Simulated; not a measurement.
# Se4As4Nd4Ge, PBE: a self-consistent calculation at fixed positions

Program: an electronic-structure code (development build), plane waves with its own PAW datasets. The cell is a crystal's, with a point defect. It was generated, and needn't be a real material.

## Input

Lengths are in Å, energies in eV and positions fractional. Keys for the starting density, mixing and convergence are left out.

```yaml
crystal:
  lattice:
    - [4.083389, -0.002862, -0.011453]
    - [-0.002863, 4.059851, -0.006149]
    - [-0.050073, -0.026879, 17.922155]
  atoms:
    - { symbol: Se, position: [0.242873, 0.71241, 0.179393] }
    - { symbol: Se, position: [0.216294, 0.744649, 0.68756] }
    - { symbol: Se, position: [0.755981, 0.259115, 0.815735] }
    - { symbol: Se, position: [0.775268, 0.266634, 0.308908] }
    - { symbol: As, position: [0.247058, 0.281374, 0.001639] }
    - { symbol: As, position: [0.294355, 0.212791, 0.492089] }
    - { symbol: As, position: [0.740558, 0.767945, 0.991475] }
    - { symbol: As, position: [0.720608, 0.710112, 0.506153] }
    - { symbol: Nd, position: [0.165995, 0.738924, 0.35778] }
    - { symbol: Nd, position: [0.232491, 0.777083, 0.869565] }
    - { symbol: Nd, position: [0.786405, 0.216584, 0.643954] }
    - { symbol: Nd, position: [0.752544, 0.258587, 0.135645] }
    - { symbol: Ge, position: [0.664785, 0.331976, 0.970911] }
kpoints:
  mp_grid: { grid: [5, 5, 1], shift: [0.5, 0.5, 0.5] }
magnetization:
  spin_polarized: false
scf:
  occupations: { method: fermi_dirac }
  lower_state_search: "off"
hamiltonian:
  pseudopotentials: { kind: paw }
  xc: pbe
basis:
  ecutwfc: 420
```

## Result

- Free energy: -74918.8195 eV per cell, -5762.9861 eV per atom (its zero depends on the PAW datasets)
- Energy extrapolated to zero smearing: -74917.6163 eV per cell
- Valence electrons: 194
- k-points at the start of the run: 13
- Spin: not polarised

Electrons near each atom are the smooth valence density's integral over a sphere (radii in Å: Se 1.40, As 1.40, Nd 1.40, Ge 1.40). The spheres may overlap, only waves up to 11 Å⁻¹ are summed, and the values aren't ionic charges.

| Atom | Electrons |
|---|---|
| Se 1 | 15.10 |
| Se 2 | 15.11 |
| Se 3 | 15.09 |
| Se 4 | 15.16 |
| As 5 | 15.16 |
| As 6 | 13.90 |
| As 7 | 15.15 |
| As 8 | 13.90 |
| Nd 9 | 11.55 |
| Nd 10 | 11.60 |
| Nd 11 | 11.53 |
| Nd 12 | 11.57 |
| Ge 13 | 15.46 |

Long-wave Fourier components of the smooth valence density, as its integral over the cell times exp(-iG·r), in electrons:

| h k l | d, Å | Re | Im |
|---|---|---|---|
| 0 0 1 | 17.922 | 16.2 | 2.85 |
| 0 0 2 | 8.961 | 18.9 | 5.31 |
| 0 0 3 | 5.974 | 11.5 | 7.96 |
| 0 0 4 | 4.481 | 18.7 | 11.8 |
| 1 0 0 | 4.083 | 1.89 | 10.9 |
| 0 1 0 | 4.060 | -9.94 | -9.74 |
| 1 0 -1 | 3.986 | -2.28 | 9.94 |
| 1 0 1 | 3.977 | -8.25 | 6.42 |
| 0 1 -1 | 3.962 | -6.93 | -14.4 |
| 0 1 1 | 3.957 | -7.31 | -4.25 |
| 1 0 -2 | 3.724 | -9.03 | 6.64 |
| 1 0 2 | 3.708 | -23.3 | 7.10 |
| 0 1 -2 | 3.702 | -10.1 | -6.40 |
| 0 1 2 | 3.694 | 4.36 | -7.32 |

This state isn't known to be the ground state.
